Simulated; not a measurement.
# CsCrP2S7, r2SCAN +U: a self-consistent calculation at fixed positions

Program: an electronic-structure code (development build), plane waves with its own PAW datasets. The cell is a slab in vacuum. It was generated, and needn't be a real material.

## Input

Lengths are in Å, energies in eV and positions fractional. Keys for the starting density, mixing and convergence are left out.

```yaml
crystal:
  lattice:
    - [6.612848, 0.0, 0.0]
    - [-0.671685, 6.542253, 0.0]
    - [0.0, 0.0, 22.27828667]
  atoms:
    - { symbol: Cs, position: [0.987194, 0.192297, 0.61846258] }
    - { symbol: Cr, position: [0.526614, 0.550151, 0.4652104], spin: 3.0 }
    - { symbol: P, position: [0.985102, 0.721792, 0.48716016] }
    - { symbol: P, position: [0.369788, 0.092901, 0.44299138] }
    - { symbol: S, position: [0.743051, 0.703307, 0.55112334] }
    - { symbol: S, position: [0.370541, 0.339235, 0.38153742] }
    - { symbol: S, position: [0.863782, 0.544467, 0.41103094] }
    - { symbol: S, position: [0.526547, 0.215333, 0.51416931] }
    - { symbol: S, position: [0.24194, 0.6126, 0.53427661] }
    - { symbol: S, position: [0.461052, 0.846562, 0.39750656] }
    - { symbol: S, position: [0.046765, 0.029758, 0.46539572] }
kpoints:
  mp_grid: { grid: [3, 3, 1], shift: [0.0, 0.5, 0.0] }
magnetization:
  spin_polarized: true
scf:
  occupations: { method: fermi_dirac }
hamiltonian:
  pseudopotentials: { kind: paw }
  xc: r2scan
  hubbard:
    projectors: all-electron-ortho-atomic
    sites: [{ species: Cr, l: d, u_eff: 4.39 }]
efield:
  axis: 3
  dipole_correction: true
  amplitude: 0.289
basis:
  ecutwfc: 500
```

## Result

- Free energy: -16932.0225 eV per cell, -1539.2748 eV per atom (its zero depends on the PAW datasets)
- Energy extrapolated to zero smearing: -16932.0222 eV per cell
- Valence electrons: 75
- k-points at the start of the run: 5
- Spin: collinear
- Total spin moment of the cell: about 3.0 μB

Electrons near each atom are the smooth valence density's integral over a sphere (radii in Å: Cs 1.40, Cr 1.40, P 1.39, S 1.32). The spheres may overlap, only waves up to 11 Å⁻¹ are summed, and the values aren't ionic charges. The spin moments are the program's own, from other spheres that don't overlap.

| Atom | Electrons | Spin moment, μB |
|---|---|---|
| Cs 1 | 6.67 | 0.00 |
| Cr 2 | 13.05 | 3.22 |
| P 3 | 5.07 | 0.01 |
| P 4 | 5.32 | 0.01 |
| S 5 | 5.36 | -0.05 |
| S 6 | 5.33 | -0.10 |
| S 7 | 5.26 | -0.08 |
| S 8 | 5.49 | -0.05 |
| S 9 | 5.34 | -0.06 |
| S 10 | 5.39 | -0.06 |
| S 11 | 5.47 | 0.00 |

Eigenvalues of the Hubbard occupation matrices (spin up; spin down):

- Cr 2 3d: 0.53 0.55 0.99 0.99 0.99; 0.03 0.04 0.05 0.17 0.18

Long-wave Fourier components of the smooth valence density, as its integral over the cell times exp(-iG·r), in electrons:

| h k l | d, Å | Re | Im |
|---|---|---|---|
| 0 0 1 | 22.278 | -66.7 | -7.78 |
| 0 0 2 | 11.139 | 46.0 | 13.2 |
| 0 0 3 | 7.426 | -22.6 | -15.0 |
| 1 0 0 | 6.578 | -9.59 | -1.49 |
| 0 1 0 | 6.542 | -10.9 | 2.84 |
| 1 0 1 | 6.309 | 6.68 | 10.7 |
| 1 0 -1 | 6.309 | 12.5 | -8.77 |
| 0 1 1 | 6.277 | 13.4 | -0.84 |
| 0 1 -1 | 6.277 | 7.65 | -7.70 |
| 1 0 2 | 5.664 | -5.16 | -14.2 |
| 1 0 -2 | 5.664 | -13.5 | 14.7 |
| 0 1 2 | 5.641 | -13.2 | 2.18 |
| 0 1 -2 | 5.641 | -5.40 | 12.3 |
| 0 0 4 | 5.570 | 5.70 | 13.3 |

This state isn't known to be the ground state.
